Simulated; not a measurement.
# ScGe, PBE0 with spin-orbit coupling: a self-consistent calculation at fixed positions

Program: an electronic-structure code (development build), plane waves with its own PAW datasets. The cell is a known structure type with other elements put in, at an estimated volume. It was generated, and needn't be a real material.

## Input

Lengths are in Å, energies in eV and positions fractional. Keys for the starting density, mixing and convergence are left out.

```yaml
crystal:
  lattice:
    - [0.0, 2.692199, 2.692199]
    - [2.692199, 0.0, 2.692199]
    - [2.692199, 2.692199, 0.0]
  atoms:
    - { symbol: Sc, position: [0.5, 0.5, 0.5] }
    - { symbol: Ge, position: [0.0, 0.0, 0.0] }
kpoints:
  mp_grid: { grid: [4, 4, 4], shift: [0, 0, 0] }
magnetization:
  noncollinear: true
  spin_orbit: true
scf:
  occupations: { method: fermi_dirac }
hamiltonian:
  pseudopotentials: { kind: paw_fr }
  xc: pbe0
basis:
  ecutwfc: 420
```

## Result

The hybrid ran on the mesh above. Its free energy and density were then corrected to a 6×6×6 mesh, by adding the change that a PBE run showed between the two meshes.

- Free energy: -6432.2910 eV per cell, -3216.1455 eV per atom (its zero depends on the PAW datasets)
- Valence electrons: 25
- k-points at the start of the run: 8
- Spin: spinor wavefunctions, with every site's spin moment under 0.01 μB

Electrons near each atom are the smooth valence density's integral over a sphere (radii in Å: Sc 1.40, Ge 1.40). The spheres may overlap, only waves up to 11 Å⁻¹ are summed, and the values aren't ionic charges.

| Atom | Electrons |
|---|---|
| Sc 1 | 9.69 |
| Ge 2 | 13.20 |

Long-wave Fourier components of the smooth valence density, as the integral over the cell of the density times exp(-iG·r), in electrons:

| h k l | d, Å | Re | Im |
|---|---|---|---|
| 0 0 1 | 3.109 | 3.45 | 0.00 |
| 0 1 0 | 3.109 | 3.45 | 0.00 |
| 1 0 0 | 3.109 | 3.45 | 0.00 |
| 1 1 1 | 3.109 | 3.45 | 0.00 |
| 0 1 1 | 2.692 | 14.7 | 0.00 |
| 1 0 1 | 2.692 | 14.7 | 0.00 |
| 1 1 0 | 2.692 | 14.7 | 0.00 |
| 0 1 -1 | 1.904 | 10.8 | 0.00 |
| 1 0 -1 | 1.904 | 10.8 | 0.00 |
| 1 1 2 | 1.904 | 10.8 | 0.00 |
| 1 2 1 | 1.904 | 10.8 | 0.00 |
| 1 -1 0 | 1.904 | 10.8 | 0.00 |
| 2 1 1 | 1.904 | 10.8 | 0.00 |
| 0 1 2 | 1.623 | 3.16 | 0.00 |

This state isn't known to be the ground state.
